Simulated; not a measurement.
# Br2N2Hf2, a composed functional: a self-consistent calculation at fixed positions

Program: an electronic-structure code (development build), plane waves with its own PAW datasets. The cell is strained, with displaced atoms. It was generated, and needn't be a real material.

## Input

Lengths are in Å, energies in eV and positions fractional. Keys for the starting density, mixing and convergence are left out.

```yaml
crystal:
  lattice:
    - [4.163201, 0.059048, 0.045979]
    - [0.051078, 3.534949, 0.045709]
    - [0.096548, 0.110956, 8.170862]
  atoms:
    - { symbol: Br, position: [0.219608, 0.24118, 0.318158] }
    - { symbol: Br, position: [0.772623, 0.759916, 0.656256] }
    - { symbol: "N", position: [0.227546, 0.29493, 0.966074] }
    - { symbol: "N", position: [0.740428, 0.781773, 0.043441] }
    - { symbol: Hf, position: [0.243022, 0.777142, 0.089245] }
    - { symbol: Hf, position: [0.756607, 0.227009, 0.905472] }
kpoints:
  mp_grid: { grid: [4, 5, 3], shift: [0.0, 0.0, 0.5] }
magnetization:
  spin_polarized: false
scf:
  occupations: { method: cold, width: 0.0294 }
  lower_state_search: "off"
hamiltonian:
  pseudopotentials: { kind: paw }
  xc:
    exchange: { pbe: { weight: 1.0, kappa: 1.151, mu: 0.1496 } }
    correlation: lda
basis:
  ecutwfc: 420
```

## Result

- Free energy: -37773.5844 eV per cell, -6295.5974 eV per atom (its zero depends on the PAW datasets)
- Energy extrapolated to zero smearing: -37773.5844 eV per cell
- Valence electrons: 76
- k-points at the start of the run: 31
- Spin: not polarised

Electrons near each atom are the smooth valence density's integral over a sphere (radii in Å: Br 1.40, N 1.02, Hf 1.40). The spheres may overlap, only waves up to 11 Å⁻¹ are summed, and the values aren't ionic charges.

| Atom | Electrons |
|---|---|
| Br 1 | 6.29 |
| Br 2 | 6.20 |
| N 3 | 5.21 |
| N 4 | 5.21 |
| Hf 5 | 24.63 |
| Hf 6 | 24.52 |

Long-wave Fourier components of the smooth valence density, as its integral over the cell times exp(-iG·r), in electrons:

| h k l | d, Å | Re | Im |
|---|---|---|---|
| 0 0 1 | 8.167 | 43.9 | -0.10 |
| 1 0 0 | 4.161 | 3.57 | 0.05 |
| 0 0 2 | 4.084 | 19.4 | -0.67 |
| 1 0 1 | 3.741 | -25.2 | -0.98 |
| 1 0 -1 | 3.675 | 27.1 | -0.91 |
| 0 1 0 | 3.533 | 6.15 | -0.01 |
| 0 1 1 | 3.274 | 19.9 | -0.81 |
| 0 1 -1 | 3.212 | -11.2 | 0.45 |
| 1 0 2 | 2.948 | -23.3 | -0.16 |
| 1 0 -2 | 2.883 | 23.8 | -0.84 |
| 1 1 0 | 2.731 | 21.2 | 0.45 |
| 0 0 3 | 2.722 | 4.35 | 0.45 |
| 0 1 2 | 2.707 | 37.8 | 0.35 |
| 1 -1 0 | 2.656 | -20.8 | 1.85 |

This state isn't known to be the ground state.
